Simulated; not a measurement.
# SiH3, r2SCAN: a self-consistent calculation at fixed positions

Program: an electronic-structure code (development build), plane waves with its own PAW datasets. The system is an isolated atom, molecule or cluster in a periodic box.

## Input

Lengths are in Å, energies in eV and positions fractional. Keys for the starting density, mixing and convergence are left out.

```yaml
crystal:
  lattice:
    - [10.222371, 0.0, 0.0]
    - [0.0, 11.318247, 0.0]
    - [0.0, 0.0, 11.370759]
  atoms:
    - { symbol: Si, position: [0.451999364, 0.515115916, 0.46821593], spin: 1.0 }
    - { symbol: H, position: [0.548000636, 0.593656554, 0.432993483] }
    - { symbol: H, position: [0.481520215, 0.406343446, 0.410824833] }
    - { symbol: H, position: [0.456861259, 0.492791586, 0.589175167] }
kpoints:
  mp_grid: { grid: [1, 1, 1], shift: [0.0, 0.0, 0.0] }
magnetization:
  spin_polarized: true
scf:
  occupations: { method: gaussian, width: 0.1698 }
hamiltonian:
  pseudopotentials: { kind: paw }
  xc: r2scan
basis:
  ecutwfc: 500
```

## Result

- Free energy: -684.9392 eV per cell, -171.2348 eV per atom (its zero depends on the PAW datasets)
- Energy extrapolated to zero smearing: -684.9392 eV per cell
- Valence electrons: 7
- k-points at the start of the run: 1
- Spin: collinear
- Total spin moment of the cell: about 1.0 μB

Electrons near each atom are the smooth valence density's integral over a sphere (radii in Å: Si 1.40, H 0.66). The spheres may overlap, only waves up to 11 Å⁻¹ are summed, and the values aren't ionic charges. The spin moments are the program's own, from other spheres that don't overlap.

| Atom | Electrons | Spin moment, μB |
|---|---|---|
| Si 1 | 3.91 | 0.05 |
| H 2 | 0.78 | 0.01 |
| H 3 | 0.76 | 0.01 |
| H 4 | 0.77 | 0.01 |

Long-wave Fourier components of the smooth valence density, as its integral over the cell times exp(-iG·r), in electrons:

| h k l | d, Å | Re | Im |
|---|---|---|---|
| 0 0 1 | 11.371 | -6.11 | -1.13 |
| 0 1 0 | 11.318 | -6.22 | 0.29 |
| 1 0 0 | 10.222 | -6.22 | -1.12 |
| 0 1 1 | 8.022 | 5.45 | 0.59 |
| 0 1 -1 | 8.022 | 5.41 | -1.19 |
| 1 0 1 | 7.602 | 5.43 | 1.98 |
| 1 0 -1 | 7.602 | 5.43 | -0.02 |
| 1 1 0 | 7.586 | 5.38 | 0.85 |
| 1 -1 0 | 7.586 | 5.66 | 1.27 |
| 1 1 1 | 6.311 | -4.71 | -1.40 |
| 1 1 -1 | 6.311 | -4.70 | 0.02 |
| 1 -1 1 | 6.311 | -4.95 | -2.00 |
| 1 -1 -1 | 6.311 | -4.93 | -0.29 |
| 0 0 2 | 5.685 | 3.92 | 1.77 |

This state isn't known to be the ground state.
